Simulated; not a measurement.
# Pd3S8P2, PBE: a self-consistent calculation at fixed positions

Program: an electronic-structure code (development build), plane waves with its own PAW datasets. The cell is strained, with displaced atoms. It was generated, and needn't be a real material.

## Input

Lengths are in Å, energies in eV and positions fractional. Keys for the starting density, mixing and convergence are left out.

```yaml
crystal:
  lattice:
    - [6.90564, -0.033622, 0.007103]
    - [-3.481938, 6.030557, -0.02264]
    - [0.007521, -0.023341, 7.216012]
  atoms:
    - { symbol: Pd, position: [0.503624, 0.998887, 0.998742] }
    - { symbol: Pd, position: [0.998316, 0.496338, 0.996465] }
    - { symbol: Pd, position: [0.493437, 0.496883, 0.000835] }
    - { symbol: S, position: [0.175505, 0.825376, 0.179248] }
    - { symbol: S, position: [0.16543, 0.343596, 0.173044] }
    - { symbol: S, position: [0.651478, 0.825341, 0.176547] }
    - { symbol: S, position: [0.827441, 0.172037, 0.827011] }
    - { symbol: S, position: [0.3409, 0.168396, 0.826165] }
    - { symbol: S, position: [0.823091, 0.650299, 0.827712] }
    - { symbol: P, position: [0.333632, 0.662235, 0.294892] }
    - { symbol: P, position: [0.660226, 0.321683, 0.703819] }
    - { symbol: S, position: [0.329454, 0.667642, 0.580132] }
    - { symbol: S, position: [0.673199, 0.3341, 0.421445] }
kpoints:
  mp_grid: { grid: [3, 3, 3], shift: [0.0, 0.0, 0.0] }
magnetization:
  spin_polarized: false
scf:
  occupations: { method: fermi_dirac }
  lower_state_search: "off"
hamiltonian:
  pseudopotentials: { kind: paw }
  xc: pbe
basis:
  ecutwfc: 420
```

## Result

- Free energy: -29649.4659 eV per cell, -2280.7281 eV per atom (its zero depends on the PAW datasets)
- Energy extrapolated to zero smearing: -29649.4633 eV per cell
- Valence electrons: 112
- k-points at the start of the run: 14
- Spin: not polarised

Electrons near each atom are the smooth valence density's integral over a sphere (radii in Å: Pd 1.40, S 1.32, P 1.39). The spheres may overlap, only waves up to 11 Å⁻¹ are summed, and the values aren't ionic charges.

| Atom | Electrons |
|---|---|
| Pd 1 | 17.56 |
| Pd 2 | 17.57 |
| Pd 3 | 17.56 |
| S 4 | 5.47 |
| S 5 | 5.53 |
| S 6 | 5.53 |
| S 7 | 5.55 |
| S 8 | 5.49 |
| S 9 | 5.46 |
| P 10 | 5.42 |
| P 11 | 5.35 |
| S 12 | 5.30 |
| S 13 | 5.32 |

Long-wave Fourier components of the smooth valence density, as its integral over the cell times exp(-iG·r), in electrons:

| h k l | d, Å | Re | Im |
|---|---|---|---|
| 0 0 1 | 7.216 | 51.9 | 0.31 |
| 1 -1 0 | 6.014 | -21.7 | 1.33 |
| 0 1 0 | 6.013 | -21.0 | -0.69 |
| 1 0 0 | 5.964 | -20.9 | -0.17 |
| 0 1 -1 | 4.634 | -17.7 | -0.77 |
| 1 -1 1 | 4.631 | 0.02 | 0.65 |
| 1 -1 -1 | 4.609 | -17.3 | 1.46 |
| 0 1 1 | 4.605 | -0.31 | -0.49 |
| 1 0 -1 | 4.600 | -0.60 | -0.18 |
| 1 0 1 | 4.594 | -17.3 | 0.04 |
| 0 0 2 | 3.608 | 28.0 | 0.81 |
| 1 -2 0 | 3.482 | -8.43 | -0.28 |
| 2 -1 0 | 3.453 | -8.43 | -1.26 |
| 1 1 0 | 3.453 | -8.46 | 0.14 |

This state isn't known to be the ground state.
